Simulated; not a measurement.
# Rh4Zr2, a composed functional: a self-consistent calculation at fixed positions

Program: an electronic-structure code (development build), plane waves with its own PAW datasets. The cell is a known structure type with other elements put in, then strained and with its atoms displaced. It was generated, and needn't be a real material.

## Input

Lengths are in Å, energies in eV and positions fractional. Keys for the starting density, mixing and convergence are left out.

```yaml
crystal:
  lattice:
    - [-0.072853, 3.957028, 3.615222]
    - [3.657413, 0.072677, 3.469692]
    - [3.678726, 3.83281, 0.051364]
  atoms:
    - { symbol: Rh, position: [0.642709, 0.624576, 0.612701] }
    - { symbol: Rh, position: [0.141249, 0.618401, 0.615839] }
    - { symbol: Rh, position: [0.617776, 0.626908, 0.131161] }
    - { symbol: Rh, position: [0.606132, 0.147265, 0.629858] }
    - { symbol: Zr, position: [0.974395, 0.994641, 0.02227] }
    - { symbol: Zr, position: [0.271237, 0.250117, 0.230362] }
kpoints:
  mp_grid: { grid: [4, 4, 4], shift: [0.0, 0.0, 0.0] }
magnetization:
  spin_polarized: false
scf:
  occupations: { method: fermi_dirac, width: 0.04 }
  lower_state_search: "off"
hamiltonian:
  pseudopotentials: { kind: paw }
  xc: { exchange: b88, correlation: lyp }
basis:
  ecutwfc: 420
```

## Result

- Free energy: -34064.4642 eV per cell, -5677.4107 eV per atom (its zero depends on the PAW datasets)
- Energy extrapolated to zero smearing: -34064.4426 eV per cell
- Valence electrons: 92
- k-points at the start of the run: 36
- Spin: not polarised

Electrons near each atom are the smooth valence density's integral over a sphere (radii in Å: Rh 1.40, Zr 1.40). The spheres may overlap, only waves up to 11 Å⁻¹ are summed, and the values aren't ionic charges.

| Atom | Electrons |
|---|---|
| Rh 1 | 16.53 |
| Rh 2 | 16.48 |
| Rh 3 | 16.56 |
| Rh 4 | 16.57 |
| Zr 5 | 10.00 |
| Zr 6 | 10.00 |

Long-wave Fourier components of the smooth valence density, as its integral over the cell times exp(-iG·r), in electrons:

| h k l | d, Å | Re | Im |
|---|---|---|---|
| 1 0 0 | 4.388 | -13.5 | 10.7 |
| 1 1 1 | 4.272 | -11.0 | -10.1 |
| 0 0 1 | 4.198 | -11.1 | 8.29 |
| 0 1 0 | 4.158 | -12.4 | 9.49 |
| 1 0 1 | 3.854 | 1.17 | 0.29 |
| 0 1 1 | 3.703 | 4.99 | -1.79 |
| 1 1 0 | 3.512 | -0.01 | 2.36 |
| 1 -1 0 | 2.687 | 10.4 | -1.68 |
| 2 1 1 | 2.668 | 10.0 | 3.78 |
| 1 1 2 | 2.654 | 9.93 | -0.16 |
| 1 0 -1 | 2.582 | 9.09 | 0.54 |
| 0 1 -1 | 2.530 | 9.24 | 0.14 |
| 1 2 1 | 2.517 | 9.36 | 2.55 |
| 2 0 1 | 2.345 | 17.1 | 15.7 |

This state isn't known to be the ground state.
